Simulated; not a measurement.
# Fe2YSi2, PBE +U: a self-consistent calculation at fixed positions

Program: an electronic-structure code (development build), plane waves with its own PAW datasets. The cell is a known structure type with other elements put in, then strained and with its atoms displaced. It was generated, and needn't be a real material.

## Input

Lengths are in Å, energies in eV and positions fractional. Keys for the starting density, mixing and convergence are left out.

```yaml
crystal:
  lattice:
    - [-0.033084, 3.792597, -0.04129]
    - [3.741677, -0.033084, 0.056696]
    - [1.777911, 1.935387, -5.008101]
  atoms:
    - { symbol: Fe, position: [0.763877, 0.224039, 0.507142], spin: 4.0 }
    - { symbol: Fe, position: [0.252636, 0.781504, 0.474832], spin: 4.0 }
    - { symbol: "Y", position: [0.040942, 0.979359, 0.963233] }
    - { symbol: Si, position: [0.36745, 0.387236, 0.22971] }
    - { symbol: Si, position: [0.628178, 0.57223, 0.723786] }
kpoints:
  mp_grid: { grid: [5, 5, 4], shift: [0.0, 0.5, 0.0] }
magnetization:
  spin_polarized: true
scf:
  occupations: { method: fermi_dirac }
hamiltonian:
  pseudopotentials: { kind: paw }
  xc: pbe
  hubbard:
    sites: [{ species: Fe, l: d, u_eff: 5.42 }]
    projectors: all-electron-ortho-atomic
basis:
  ecutwfc: 420
```

## Result

- Free energy: -14075.9256 eV per cell, -2815.1851 eV per atom (its zero depends on the PAW datasets)
- Energy extrapolated to zero smearing: -14075.9057 eV per cell
- Valence electrons: 51
- k-points at the start of the run: 51
- Spin: collinear
- Total spin moment of the cell: about -0.2 μB

Electrons near each atom are the smooth valence density's integral over a sphere (radii in Å: Fe 1.40, Y 1.40, Si 1.40). The spheres may overlap, only waves up to 11 Å⁻¹ are summed, and the values aren't ionic charges. The spin moments are the program's own, from other spheres that don't overlap.

| Atom | Electrons | Spin moment, μB |
|---|---|---|
| Fe 1 | 16.38 | 2.17 |
| Fe 2 | 16.26 | -2.37 |
| Y 3 | 9.09 | -0.01 |
| Si 4 | 3.99 | 0.00 |
| Si 5 | 4.33 | -0.01 |

Long-wave Fourier components of the smooth valence density, as its integral over the cell times exp(-iG·r), in electrons:

| h k l | d, Å | Re | Im |
|---|---|---|---|
| 0 0 1 | 5.013 | -20.0 | 0.34 |
| 1 0 1 | 3.572 | 0.55 | -0.59 |
| 0 1 0 | 3.539 | 8.01 | 0.35 |
| 1 0 0 | 3.521 | 4.72 | -1.68 |
| 0 1 1 | 3.470 | 2.22 | 1.67 |
| 1 -1 0 | 2.686 | -15.2 | -1.17 |
| 1 1 1 | 2.640 | -15.4 | 1.18 |
| 1 0 2 | 2.534 | 9.88 | 1.42 |
| 0 1 -1 | 2.530 | -0.82 | 0.01 |
| 0 0 2 | 2.507 | 22.4 | 3.74 |
| 1 0 -1 | 2.481 | 5.78 | -2.18 |
| 0 1 2 | 2.456 | 3.70 | 2.67 |
| 1 -1 1 | 2.405 | 22.9 | -0.18 |
| 1 1 0 | 2.342 | 22.9 | -1.78 |

This state isn't known to be the ground state.
